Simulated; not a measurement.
# Gd2Ga4Co2, PBE: a self-consistent calculation at fixed positions

Program: an electronic-structure code (development build), plane waves with its own PAW datasets. The cell is a known structure type with other elements put in, then strained and with its atoms displaced. It was generated, and needn't be a real material.

## Input

Lengths are in Å, energies in eV and positions fractional. Keys for the starting density, mixing and convergence are left out.

```yaml
crystal:
  lattice:
    - [4.099768, 0.033709, -0.052612]
    - [1.981077, -8.545311, 0.048708]
    - [0.052103, 0.036395, -4.074533]
  atoms:
    - { symbol: Gd, position: [0.083632, 0.792523, 0.722843] }
    - { symbol: Gd, position: [0.903182, 0.226446, 0.318273] }
    - { symbol: Ga, position: [0.261431, 0.488065, 0.273974] }
    - { symbol: Ga, position: [0.774031, 0.473242, 0.739225] }
    - { symbol: Ga, position: [0.436094, 0.087226, 0.74189] }
    - { symbol: Ga, position: [0.54748, 0.913115, 0.285313] }
    - { symbol: Co, position: [0.704031, 0.64402, 0.21659] }
    - { symbol: Co, position: [0.336868, 0.374111, 0.784591] }
kpoints:
  mp_grid: { grid: [5, 2, 5], shift: [0.5, 0.5, 0.0] }
magnetization:
  spin_polarized: false
scf:
  occupations: { method: fermi_dirac }
  lower_state_search: "off"
hamiltonian:
  pseudopotentials: { kind: paw }
  xc: pbe
basis:
  ecutwfc: 420
```

## Result

- Free energy: -44037.4288 eV per cell, -5504.6786 eV per atom (its zero depends on the PAW datasets)
- Energy extrapolated to zero smearing: -44036.5536 eV per cell
- Valence electrons: 122
- k-points at the start of the run: 25
- Spin: not polarised

Electrons near each atom are the smooth valence density's integral over a sphere (radii in Å: Gd 1.40, Ga 1.40, Co 1.39). The spheres may overlap, only waves up to 11 Å⁻¹ are summed, and the values aren't ionic charges.

| Atom | Electrons |
|---|---|
| Gd 1 | 15.84 |
| Gd 2 | 15.93 |
| Ga 3 | 12.48 |
| Ga 4 | 12.58 |
| Ga 5 | 12.20 |
| Ga 6 | 12.28 |
| Co 7 | 16.77 |
| Co 8 | 17.21 |

Long-wave Fourier components of the smooth valence density, as its integral over the cell times exp(-iG·r), in electrons:

| h k l | d, Å | Re | Im |
|---|---|---|---|
| 0 1 0 | 8.560 | -18.1 | -2.20 |
| 0 2 0 | 4.280 | 2.39 | 8.50 |
| 0 0 1 | 4.073 | -6.73 | 1.33 |
| 1 0 0 | 4.000 | -8.44 | 1.29 |
| 1 1 0 | 3.971 | -13.9 | 0.85 |
| 0 1 -1 | 3.703 | -14.3 | 1.94 |
| 0 1 1 | 3.653 | 3.63 | 3.12 |
| 1 -1 0 | 3.354 | 3.75 | -2.88 |
| 1 2 0 | 3.304 | -3.03 | -6.02 |
| 0 2 -1 | 2.977 | 20.0 | -4.04 |
| 0 2 1 | 2.925 | -15.9 | 1.49 |
| 1 0 1 | 2.896 | 15.9 | -0.71 |
| 1 1 1 | 2.873 | -24.9 | 6.71 |
| 0 3 0 | 2.853 | -9.00 | -7.67 |

This state isn't known to be the ground state.
